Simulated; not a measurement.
# Ca2F12Pd2Sb, r2SCAN: a self-consistent calculation at fixed positions

Program: an electronic-structure code (development build), plane waves with its own PAW datasets. The cell is a crystal's, with a point defect. It was generated, and needn't be a real material.

## Input

Lengths are in Å, energies in eV and positions fractional. Keys for the starting density, mixing and convergence are left out.

```yaml
crystal:
  lattice:
    - [5.406504, -0.051332, 0.030237]
    - [-2.689737, 1.632155, 4.996713]
    - [0.08891, -9.441744, -0.060754]
  atoms:
    - { symbol: Ca, position: [0.263313, 0.450097, 0.75026] }
    - { symbol: Ca, position: [0.750377, 0.475737, 0.241435] }
    - { symbol: F, position: [0.206425, 0.778016, 0.946649] }
    - { symbol: F, position: [0.663786, 0.808635, 0.453875] }
    - { symbol: F, position: [0.199871, 0.775281, 0.318456] }
    - { symbol: F, position: [0.717275, 0.807659, 0.801538] }
    - { symbol: F, position: [0.260006, 0.794562, 0.612417] }
    - { symbol: F, position: [0.741147, 0.784394, 0.146869] }
    - { symbol: F, position: [0.298682, 0.227299, 0.576323] }
    - { symbol: F, position: [0.839465, 0.248465, 0.02121] }
    - { symbol: F, position: [0.293878, 0.221319, 0.19401] }
    - { symbol: F, position: [0.853034, 0.237577, 0.707793] }
    - { symbol: F, position: [0.202582, 0.191423, 0.869791] }
    - { symbol: F, position: [0.694708, 0.211598, 0.359104] }
    - { symbol: Pd, position: [0.037029, 0.031108, 0.005047], spin: 1.0 }
    - { symbol: Pd, position: [0.506264, 0.990194, 0.488184], spin: 1.0 }
    - { symbol: Sb, position: [0.957576, 0.86598, 0.673289] }
kpoints:
  mp_grid: { grid: [4, 4, 2], shift: [0.0, 0.5, 0.5] }
magnetization:
  spin_polarized: true
scf:
  occupations: { method: fermi_dirac }
hamiltonian:
  pseudopotentials: { kind: paw }
  xc: r2scan
basis:
  ecutwfc: 500
```

## Result

- Free energy: -33829.1387 eV per cell, -1989.9493 eV per atom (its zero depends on the PAW datasets)
- Energy extrapolated to zero smearing: -33829.0707 eV per cell
- Valence electrons: 155
- k-points at the start of the run: 16
- Spin: collinear
- Total spin moment of the cell: about 3.0 μB

Electrons near each atom are the smooth valence density's integral over a sphere (radii in Å: Ca 1.40, F 0.96, Pd 1.40, Sb 1.40). The spheres may overlap, only waves up to 11 Å⁻¹ are summed, and the values aren't ionic charges. The spin moments are the program's own, from other spheres that don't overlap.

| Atom | Electrons | Spin moment, μB |
|---|---|---|
| Ca 1 | 9.26 | 0.01 |
| Ca 2 | 8.62 | 0.01 |
| F 3 | 6.70 | 0.04 |
| F 4 | 7.03 | 0.04 |
| F 5 | 6.72 | 0.19 |
| F 6 | 6.92 | 0.03 |
| F 7 | 6.86 | 0.02 |
| F 8 | 6.67 | 0.05 |
| F 9 | 6.81 | 0.01 |
| F 10 | 6.73 | 0.05 |
| F 11 | 6.73 | 0.17 |
| F 12 | 6.75 | 0.04 |
| F 13 | 6.90 | 0.04 |
| F 14 | 6.75 | 0.08 |
| Pd 15 | 17.71 | 0.85 |
| Pd 16 | 18.51 | 0.63 |
| Sb 17 | 13.74 | 0.01 |

Long-wave Fourier components of the smooth valence density, as its integral over the cell times exp(-iG·r), in electrons:

| h k l | d, Å | Re | Im |
|---|---|---|---|
| 0 0 1 | 8.971 | -5.80 | 11.6 |
| 0 1 -1 | 5.095 | -1.70 | -17.4 |
| 0 1 0 | 5.001 | 39.0 | 2.48 |
| 1 0 0 | 4.778 | 11.8 | -2.08 |
| 1 -1 0 | 4.733 | 10.3 | -1.63 |
| 1 -1 1 | 4.507 | 13.6 | 15.3 |
| 0 0 2 | 4.486 | 5.72 | -6.81 |
| 1 0 -1 | 4.465 | 17.7 | -18.3 |
| 0 1 -2 | 4.019 | 34.5 | 0.27 |
| 1 0 1 | 4.007 | 45.7 | 11.3 |
| 1 -1 -1 | 3.925 | 41.0 | -11.7 |
| 0 1 1 | 3.884 | -8.16 | -3.36 |
| 1 -1 2 | 3.565 | -17.2 | -11.0 |
| 1 0 -2 | 3.505 | -5.72 | 3.66 |

This state isn't known to be the ground state.
